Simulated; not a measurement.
# NaBr6YCs2, PBE: a self-consistent calculation at fixed positions

Program: an electronic-structure code (development build), plane waves with its own PAW datasets. The cell is a slab in vacuum. It was generated, and needn't be a real material.

## Input

Lengths are in Å, energies in eV and positions fractional. Keys for the starting density, mixing and convergence are left out.

```yaml
crystal:
  lattice:
    - [8.044952, 0.0, 0.0]
    - [3.991085, 6.998653, 0.0]
    - [0.0, 0.0, 22.00279544]
  atoms:
    - { symbol: Na, position: [0.538119, 0.538519, 0.38631455] }
    - { symbol: Br, position: [0.527789, 0.056728, 0.61125078] }
    - { symbol: Br, position: [0.373367, 0.371701, 0.46547723] }
    - { symbol: Br, position: [0.875968, 0.370959, 0.4657979] }
    - { symbol: Br, position: [0.050106, 0.054564, 0.60524008] }
    - { symbol: Br, position: [0.05317, 0.539803, 0.61368545] }
    - { symbol: Br, position: [0.377206, 0.87623, 0.46793698] }
    - { symbol: "Y", position: [0.208309, 0.213221, 0.5414575] }
    - { symbol: Cs, position: [0.558681, 0.535948, 0.61298712] }
    - { symbol: Cs, position: [0.869445, 0.883857, 0.4669628] }
kpoints:
  mp_grid: { grid: [3, 3, 1], shift: [0.0, 0.0, 0.0] }
magnetization:
  spin_polarized: false
scf:
  occupations: { method: methfessel_paxton, width: 0.0252 }
  lower_state_search: "off"
hamiltonian:
  pseudopotentials: { kind: paw }
  xc: pbe
efield:
  axis: 3
  dipole_correction: true
basis:
  ecutwfc: 420
```

## Result

- Free energy: -33392.6682 eV per cell, -3339.2668 eV per atom (its zero depends on the PAW datasets)
- Energy extrapolated to zero smearing: -33392.6682 eV per cell
- Valence electrons: 80
- k-points at the start of the run: 5
- Spin: not polarised

Electrons near each atom are the smooth valence density's integral over a sphere (radii in Å: Na 1.40, Br 1.40, Y 1.40, Cs 1.40). The spheres may overlap, only waves up to 11 Å⁻¹ are summed, and the values aren't ionic charges.

| Atom | Electrons |
|---|---|
| Na 1 | 8.15 |
| Br 2 | 6.10 |
| Br 3 | 6.11 |
| Br 4 | 6.10 |
| Br 5 | 6.13 |
| Br 6 | 6.08 |
| Br 7 | 6.10 |
| Y 8 | 8.85 |
| Cs 9 | 6.67 |
| Cs 10 | 6.66 |

Long-wave Fourier components of the smooth valence density, as its integral over the cell times exp(-iG·r), in electrons:

| h k l | d, Å | Re | Im |
|---|---|---|---|
| 0 0 1 | 22.003 | -68.7 | 9.93 |
| 0 0 2 | 11.001 | 40.8 | -12.7 |
| 0 0 3 | 7.334 | -10.3 | 6.50 |
| 0 1 0 | 6.999 | -5.84 | -7.98 |
| 1 0 0 | 6.989 | -5.93 | -6.48 |
| 1 1 0 | 6.961 | -0.78 | -8.34 |
| 0 1 1 | 6.669 | 7.53 | 12.2 |
| 0 1 -1 | 6.669 | -0.44 | 3.32 |
| 1 0 1 | 6.661 | 7.59 | 11.4 |
| 1 0 -1 | 6.661 | 0.09 | 1.59 |
| 1 1 1 | 6.637 | 1.41 | 0.41 |
| 1 1 -1 | 6.637 | 2.59 | 13.8 |
| 0 1 2 | 5.905 | -4.84 | -14.3 |
| 0 1 -2 | 5.905 | 8.70 | 0.04 |

This state isn't known to be the ground state.
